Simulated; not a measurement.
# Ba2BiEuO6, PBE +U: a self-consistent calculation at fixed positions

Program: an electronic-structure code (development build), plane waves with its own PAW datasets. The cell is a known structure type with other elements put in, at an estimated volume. It was generated, and needn't be a real material.

## Input

Lengths are in Å, energies in eV and positions fractional. Keys for the starting density, mixing and convergence are left out.

```yaml
crystal:
  lattice:
    - [0.0, 4.335124, 4.335124]
    - [4.335124, 0.0, 4.335124]
    - [4.335124, 4.335124, 0.0]
  atoms:
    - { symbol: Ba, position: [0.25, 0.25, 0.25] }
    - { symbol: Ba, position: [0.75, 0.75, 0.75] }
    - { symbol: Bi, position: [0.0, 0.0, 0.0] }
    - { symbol: Eu, position: [0.5, 0.5, 0.5], spin: 7.0 }
    - { symbol: O, position: [0.758, 0.242, 0.242] }
    - { symbol: O, position: [0.242, 0.758, 0.242] }
    - { symbol: O, position: [0.242, 0.758, 0.758] }
    - { symbol: O, position: [0.758, 0.242, 0.758] }
    - { symbol: O, position: [0.242, 0.242, 0.758] }
    - { symbol: O, position: [0.758, 0.758, 0.242] }
kpoints:
  mp_grid: { grid: [4, 4, 4], shift: [0.0, 0.0, 0.0] }
magnetization:
  spin_polarized: true
scf:
  occupations: { method: fermi_dirac }
hamiltonian:
  pseudopotentials: { kind: paw }
  xc: pbe
  hubbard:
    projectors: all-electron-ortho-atomic
    sites: [{ species: Eu, l: f, u_eff: 4.79 }]
    double_counting: amf
basis:
  ecutwfc: 420
```

## Result

- Free energy: -36477.8936 eV per cell, -3647.7894 eV per atom (its zero depends on the PAW datasets)
- Energy extrapolated to zero smearing: -36477.8936 eV per cell
- Valence electrons: 88
- k-points at the start of the run: 36 (the crystal's symmetry wasn't imposed)
- Spin: collinear
- Total spin moment of the cell: about 0.0 μB

Electrons near each atom are the smooth valence density's integral over a sphere (radii in Å: Ba 1.40, Bi 1.40, Eu 1.40, O 0.95). The spheres may overlap, only waves up to 11 Å⁻¹ are summed, and the values aren't ionic charges. The spin moments are the program's own, from other spheres that don't overlap.

| Atom | Electrons | Spin moment, μB |
|---|---|---|
| Ba 1 | 7.33 | 0.00 |
| Ba 2 | 7.33 | 0.00 |
| Bi 3 | 13.21 | 0.00 |
| Eu 4 | 14.96 | -0.02 |
| O 5 | 5.67 | 0.00 |
| O 6 | 5.67 | 0.00 |
| O 7 | 5.67 | 0.00 |
| O 8 | 5.67 | 0.00 |
| O 9 | 5.67 | 0.00 |
| O 10 | 5.67 | 0.00 |

Eigenvalues of the Hubbard occupation matrices (spin up; spin down):

- Eu 4 4f: 0.01 0.01 0.01 0.04 0.99 0.99 1.00; 0.00 0.03 0.03 0.04 1.00 1.00 1.00

Long-wave Fourier components of the smooth valence density, as the integral over the cell of the density times exp(-iG·r), in electrons:

| h k l | d, Å | Re | Im |
|---|---|---|---|
| 0 0 1 | 5.006 | -0.28 | 0.00 |
| 0 1 0 | 5.006 | -0.28 | 0.00 |
| 1 0 0 | 5.006 | -0.28 | 0.00 |
| 1 1 1 | 5.006 | -0.28 | 0.00 |
| 0 1 1 | 4.335 | 22.3 | 0.00 |
| 1 0 1 | 4.335 | 22.3 | 0.00 |
| 1 1 0 | 4.335 | 22.3 | 0.00 |
| 1 2 1 | 3.065 | 15.6 | 0.00 |
| 2 1 1 | 3.065 | 15.6 | 0.00 |
| 0 1 -1 | 3.065 | 15.6 | 0.00 |
| 1 0 -1 | 3.065 | 15.6 | 0.00 |
| 1 1 2 | 3.065 | 15.6 | 0.00 |
| 1 -1 0 | 3.065 | 15.6 | 0.00 |
| 0 1 2 | 2.614 | -2.08 | 0.00 |

This state isn't known to be the ground state.
